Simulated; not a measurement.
# NiIr4, PBE: a self-consistent calculation at fixed positions

Program: an electronic-structure code (development build), plane waves with its own PAW datasets. The cell is a crystal's, with a point defect. It was generated, and needn't be a real material.

## Input

Lengths are in Å, energies in eV and positions fractional. Keys for the starting density, mixing and convergence are left out.

```yaml
crystal:
  lattice:
    - [-0.053638, 3.405231, 3.432691]
    - [3.435125, -0.088163, 3.467215]
    - [3.302345, 3.306976, 0.044617]
  atoms:
    - { symbol: Ni, position: [0.238481, 0.246988, 0.281317] }
    - { symbol: Ir, position: [0.638026, 0.618737, 0.605864] }
    - { symbol: Ir, position: [0.12123, 0.657037, 0.617954] }
    - { symbol: Ir, position: [0.631389, 0.627457, 0.129517] }
    - { symbol: Ir, position: [0.620205, 0.140891, 0.614203] }
kpoints:
  mp_grid: { grid: [5, 5, 5], shift: [0.5, 0.0, 0.5] }
magnetization:
  spin_polarized: false
scf:
  occupations: { method: fermi_dirac }
  lower_state_search: "off"
hamiltonian:
  pseudopotentials: { kind: paw }
  xc: pbe
basis:
  ecutwfc: 420
```

## Result

- Free energy: -53573.4328 eV per cell, -10714.6866 eV per atom (its zero depends on the PAW datasets)
- Energy extrapolated to zero smearing: -53573.2772 eV per cell
- Valence electrons: 86
- k-points at the start of the run: 63
- Spin: not polarised

Electrons near each atom are the smooth valence density's integral over a sphere (radii in Å: Ni 1.38, Ir 1.40). The spheres may overlap, only waves up to 11 Å⁻¹ are summed, and the values aren't ionic charges.

| Atom | Electrons |
|---|---|
| Ni 1 | 17.45 |
| Ir 2 | 16.89 |
| Ir 3 | 16.72 |
| Ir 4 | 16.95 |
| Ir 5 | 16.69 |

Long-wave Fourier components of the smooth valence density, as its integral over the cell times exp(-iG·r), in electrons:

| h k l | d, Å | Re | Im |
|---|---|---|---|
| 0 1 0 | 4.033 | -16.4 | 2.83 |
| 1 0 0 | 3.979 | -15.2 | 3.24 |
| 1 1 1 | 3.895 | -18.0 | 0.42 |
| 0 0 1 | 3.828 | -22.0 | 0.00 |
| 1 1 0 | 3.427 | -12.6 | -1.45 |
| 1 0 1 | 3.396 | -12.6 | 1.77 |
| 0 1 1 | 3.391 | -13.1 | 2.78 |
| 1 -1 0 | 2.468 | 12.3 | -3.31 |
| 1 2 1 | 2.439 | 11.7 | -4.52 |
| 2 1 1 | 2.417 | 12.0 | -0.34 |
| 0 1 -1 | 2.408 | 11.5 | 1.27 |
| 1 0 -1 | 2.383 | 11.3 | 1.57 |
| 1 1 2 | 2.336 | 11.3 | -4.32 |
| 0 2 1 | 2.091 | 11.0 | 18.0 |

This state isn't known to be the ground state.
